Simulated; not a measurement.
# YSi2S3, PBE: a self-consistent calculation at fixed positions

Program: an electronic-structure code (development build), plane waves with its own PAW datasets. The cell is a known structure type with other elements put in, at an estimated volume. It was generated, and needn't be a real material.

## Input

Lengths are in Å, energies in eV and positions fractional. Keys for the starting density, mixing and convergence are left out.

```yaml
crystal:
  lattice:
    - [6.321693, 0.0, 0.0]
    - [-3.160846, 5.474752, 0.0]
    - [0.0, 0.0, 3.492444]
  atoms:
    - { symbol: "Y", position: [0.0, 0.0, 0.0] }
    - { symbol: Si, position: [0.3333, 0.6667, 0.0] }
    - { symbol: Si, position: [0.6666, 0.3333, 0.0] }
    - { symbol: S, position: [0.5, 0.0, 0.5] }
    - { symbol: S, position: [0.5, 0.5, 0.5] }
    - { symbol: S, position: [0.0, 0.5, 0.5] }
kpoints:
  mp_grid: { grid: [4, 4, 5], shift: [0.0, 0.0, 0.0] }
magnetization:
  spin_polarized: false
scf:
  occupations: { method: cold, width: 0.0146 }
  lower_state_search: "off"
hamiltonian:
  pseudopotentials: { kind: paw }
  xc: pbe
basis:
  ecutwfc: 420
```

## Result

- Free energy: -7826.7525 eV per cell, -1304.4588 eV per atom (its zero depends on the PAW datasets)
- Energy extrapolated to zero smearing: -7826.7524 eV per cell
- Valence electrons: 37
- k-points at the start of the run: 21
- Spin: not polarised

Electrons near each atom are the smooth valence density's integral over a sphere (radii in Å: Y 1.40, Si 1.40, S 1.32). The spheres may overlap, only waves up to 11 Å⁻¹ are summed, and the values aren't ionic charges.

| Atom | Electrons |
|---|---|
| Y 1 | 8.66 |
| Si 2 | 3.20 |
| Si 3 | 3.20 |
| S 4 | 5.32 |
| S 5 | 5.32 |
| S 6 | 5.32 |

Long-wave Fourier components of the smooth valence density, as its integral over the cell times exp(-iG·r), in electrons:

| h k l | d, Å | Re | Im |
|---|---|---|---|
| 0 1 0 | 5.475 | 0.93 | 0.00 |
| 1 0 0 | 5.475 | 0.92 | 0.00 |
| 1 -1 0 | 5.475 | 0.92 | 0.00 |
| 0 0 1 | 3.492 | -1.10 | 0.00 |
| 1 1 0 | 3.161 | 5.01 | 0.00 |
| 1 -2 0 | 3.161 | 5.01 | 0.00 |
| 2 -1 0 | 3.161 | 5.01 | 0.00 |
| 0 1 1 | 2.944 | 6.46 | 0.00 |
| 0 1 -1 | 2.944 | 6.46 | 0.00 |
| 1 0 1 | 2.944 | 6.46 | 0.00 |
| 1 0 -1 | 2.944 | 6.46 | 0.00 |
| 1 -1 1 | 2.944 | 6.46 | 0.00 |
| 1 -1 -1 | 2.944 | 6.46 | 0.00 |
| 0 2 0 | 2.737 | 10.6 | 0.00 |

This state isn't known to be the ground state.
